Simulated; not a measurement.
# Sr2MnO4, RPBE: a self-consistent calculation at fixed positions

Program: an electronic-structure code (development build), plane waves with its own PAW datasets. The cell is strained, with displaced atoms. It was generated, and needn't be a real material.

## Input

Lengths are in Å, energies in eV and positions fractional. Keys for the starting density, mixing and convergence are left out.

```yaml
crystal:
  lattice:
    - [-0.008065, 3.97753, 0.143982]
    - [3.806287, -0.008065, 0.089571]
    - [1.751332, 1.747183, -6.303395]
  atoms:
    - { symbol: Sr, position: [0.361243, 0.35249, 0.265443] }
    - { symbol: Sr, position: [0.630695, 0.656276, 0.719175] }
    - { symbol: Mn, position: [0.979428, 0.979864, 0.007359] }
    - { symbol: O, position: [0.457776, 0.989762, 0.020559] }
    - { symbol: O, position: [0.01446, 0.493166, 0.983939] }
    - { symbol: O, position: [0.160949, 0.129761, 0.694321] }
    - { symbol: O, position: [0.876692, 0.793484, 0.312573] }
kpoints:
  mp_grid: { grid: [5, 5, 3], shift: [0.5, 0.0, 0.5] }
magnetization:
  spin_polarized: false
scf:
  occupations: { method: fermi_dirac, width: 0.0116 }
  lower_state_search: "off"
hamiltonian:
  pseudopotentials: { kind: paw }
  xc: rpbe
basis:
  ecutwfc: 420
```

## Result

- Free energy: -13287.1504 eV per cell, -1898.1643 eV per atom (its zero depends on the PAW datasets)
- Energy extrapolated to zero smearing: -13287.1483 eV per cell
- Valence electrons: 59
- k-points at the start of the run: 38
- Spin: not polarised

Electrons near each atom are the smooth valence density's integral over a sphere (radii in Å: Sr 1.40, Mn 1.40, O 0.95). The spheres may overlap, only waves up to 11 Å⁻¹ are summed, and the values aren't ionic charges.

| Atom | Electrons |
|---|---|
| Sr 1 | 8.14 |
| Sr 2 | 8.07 |
| Mn 3 | 15.42 |
| O 4 | 5.70 |
| O 5 | 5.70 |
| O 6 | 5.59 |
| O 7 | 5.61 |

Long-wave Fourier components of the smooth valence density, as its integral over the cell times exp(-iG·r), in electrons:

| h k l | d, Å | Re | Im |
|---|---|---|---|
| 0 0 1 | 6.402 | 18.3 | -0.81 |
| 1 0 0 | 3.873 | 10.2 | -1.31 |
| 1 0 1 | 3.715 | 8.92 | -0.91 |
| 0 1 0 | 3.693 | 9.50 | 2.94 |
| 0 1 1 | 3.600 | 9.31 | 1.09 |
| 0 0 2 | 3.201 | 3.01 | -1.89 |
| 1 0 -1 | 3.019 | 9.47 | -0.15 |
| 0 1 -1 | 2.908 | 9.30 | -0.08 |
| 1 0 2 | 2.806 | 8.51 | 3.09 |
| 0 1 2 | 2.776 | 8.41 | -2.69 |
| 1 -1 0 | 2.755 | 17.6 | -2.80 |
| 1 1 1 | 2.737 | 17.8 | 2.19 |
| 1 1 0 | 2.597 | -3.65 | 0.88 |
| 1 -1 -1 | 2.547 | -0.36 | 0.63 |

This state isn't known to be the ground state.
